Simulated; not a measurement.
# KSmS2, PBE +U with spin-orbit coupling: a self-consistent calculation at fixed positions

Program: an electronic-structure code (development build), plane waves with its own PAW datasets. The cell is a known structure type with other elements put in, at an estimated volume. It was generated, and needn't be a real material.

## Input

Lengths are in Å, energies in eV and positions fractional. Keys for the starting density, mixing and convergence are left out.

```yaml
crystal:
  lattice:
    - [1.99495974, 3.4553684, 0.0]
    - [-1.99495974, 3.4553684, 0.0]
    - [0.0, -2.3035786, 7.30563469]
  atoms:
    - { symbol: K, position: [0.0, 0.0, 0.0] }
    - { symbol: Sm, position: [0.5, 0.5, 0.5], spin: 5, spin_axis: [0.0, -0.30072, 0.95371] }
    - { symbol: S, position: [0.23376, 0.23376, 0.70128] }
    - { symbol: S, position: [0.76624, 0.76624, 0.29872] }
kpoints:
  mp_grid: { grid: [5, 5, 3], shift: [0.5, 0.5, 0.5] }
magnetization:
  noncollinear: true
  spin_orbit: true
scf:
  occupations: { method: methfessel_paxton, width: 0.1472 }
hamiltonian:
  pseudopotentials: { kind: paw_fr }
  xc: pbe
  hubbard:
    projectors: all-electron-ortho-atomic
    sites: [{ species: Sm, l: f, u: 4.09, j: 0.46 }]
basis:
  ecutwfc: 420
```

## Result

- Free energy: -11601.3550 eV per cell, -2900.3388 eV per atom (its zero depends on the PAW datasets)
- Energy extrapolated to zero smearing: -11601.3550 eV per cell
- Valence electrons: 37
- k-points at the start of the run: 24
- Spin: spinor wavefunctions
- Total spin moment of the cell: about (0.0, -2.9, 3.9) μB

Electrons near each atom are the smooth valence density's integral over a sphere (radii in Å: K 1.40, Sm 1.40, S 1.32). The spheres may overlap, only waves up to 11 Å⁻¹ are summed, and the values aren't ionic charges. The spin moments are the program's own, under a smooth weight round each atom that overlaps its neighbours', so an atom can show some of a neighbour's spin and they needn't add up to the total.

| Atom | Electrons | Spin moment (x, y, z), μB |
|---|---|---|
| K 1 | 7.87 | 0.00, 0.00, 0.00 |
| Sm 2 | 13.67 | 0.00, -2.78, 3.77 |
| S 3 | 5.44 | 0.00, 0.02, -0.03 |
| S 4 | 5.44 | 0.00, 0.02, -0.03 |

Eigenvalues of the Hubbard occupation matrices (spin and orbital together):

- Sm 2 4f: 0.00 0.01 0.01 0.01 0.02 0.02 0.03 0.05 0.08 0.99 0.99 1.00 1.00 1.00

Long-wave Fourier components of the smooth valence density, as its integral over the cell times exp(-iG·r), in electrons:

| h k l | d, Å | Re | Im |
|---|---|---|---|
| 0 0 1 | 7.306 | -9.35 | 0.00 |
| 0 0 2 | 3.653 | 10.2 | 0.00 |
| 0 1 0 | 3.413 | -3.29 | 0.00 |
| 1 0 0 | 3.413 | -3.29 | 0.00 |
| 1 1 -1 | 3.413 | -3.30 | 0.00 |
| 0 1 -1 | 3.295 | 8.69 | 0.00 |
| 1 0 -1 | 3.295 | 8.69 | 0.00 |
| 1 1 0 | 3.295 | 8.70 | 0.00 |
| 0 1 1 | 2.923 | 18.1 | 0.00 |
| 1 0 1 | 2.923 | 18.1 | 0.00 |
| 1 1 -2 | 2.923 | 18.1 | 0.00 |
| 0 1 -2 | 2.714 | -1.01 | 0.00 |
| 1 0 -2 | 2.714 | -1.01 | 0.00 |
| 1 1 1 | 2.714 | -1.01 | 0.00 |

This state isn't known to be the ground state. An open f shell has many self-consistent states, and a run often ends in a higher one.
